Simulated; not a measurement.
# Rh2LuSi2, r2SCAN: a self-consistent calculation at fixed positions

Program: an electronic-structure code (development build), plane waves with its own PAW datasets. The cell matches entry 1537999 of the Crystallography Open Database, at 1.050 times its volume per atom.

## Input

Lengths are in Å, energies in eV and positions fractional. Keys for the starting density, mixing and convergence are left out.

```yaml
crystal:
  lattice:
    - [0.0, 4.065322, 0.0]
    - [4.065322, 0.0, 0.0]
    - [2.032661, 2.032661, -5.01559]
  atoms:
    - { symbol: Rh, position: [0.75, 0.25, 0.5] }
    - { symbol: Rh, position: [0.25, 0.75, 0.5] }
    - { symbol: Lu, position: [0.0, 0.0, 0.0] }
    - { symbol: Si, position: [0.362, 0.362, 0.276] }
    - { symbol: Si, position: [0.638, 0.638, 0.724] }
kpoints:
  mp_grid: { grid: [5, 5, 4], shift: [0.0, 0.0, 0.0] }
magnetization:
  spin_polarized: false
scf:
  occupations: { method: gaussian, width: 0.0204 }
  lower_state_search: "off"
hamiltonian:
  pseudopotentials: { kind: paw }
  xc: r2scan
basis:
  ecutwfc: 500
```

## Result

- Free energy: -28857.6363 eV per cell, -5771.5273 eV per atom (its zero depends on the PAW datasets)
- Energy extrapolated to zero smearing: -28857.6360 eV per cell
- Valence electrons: 67
- k-points at the start of the run: 33
- Spin: not polarised

Electrons near each atom are the smooth valence density's integral over a sphere (radii in Å: Rh 1.40, Lu 1.40, Si 1.40). The spheres may overlap, only waves up to 11 Å⁻¹ are summed, and the values aren't ionic charges.

| Atom | Electrons |
|---|---|
| Rh 1 | 16.75 |
| Rh 2 | 16.75 |
| Lu 3 | 22.72 |
| Si 4 | 3.98 |
| Si 5 | 3.98 |

Long-wave Fourier components of the smooth valence density, as its integral over the cell times exp(-iG·r), in electrons:

| h k l | d, Å | Re | Im |
|---|---|---|---|
| 0 0 1 | 5.016 | -8.06 | 0.00 |
| 0 1 0 | 3.768 | 16.9 | 0.00 |
| 0 1 1 | 3.768 | 16.9 | 0.00 |
| 1 0 0 | 3.768 | 16.9 | 0.00 |
| 1 0 1 | 3.768 | 16.9 | 0.00 |
| 1 1 1 | 2.875 | -2.22 | 0.00 |
| 1 -1 0 | 2.875 | -2.22 | 0.00 |
| 0 1 2 | 2.582 | 16.7 | 0.00 |
| 0 1 -1 | 2.582 | 16.6 | 0.00 |
| 1 0 2 | 2.582 | 16.7 | 0.00 |
| 1 0 -1 | 2.582 | 16.6 | 0.00 |
| 0 0 2 | 2.508 | 32.1 | 0.00 |
| 1 1 0 | 2.494 | 32.8 | 0.00 |
| 1 1 2 | 2.494 | 32.8 | 0.00 |

This state isn't known to be the ground state.
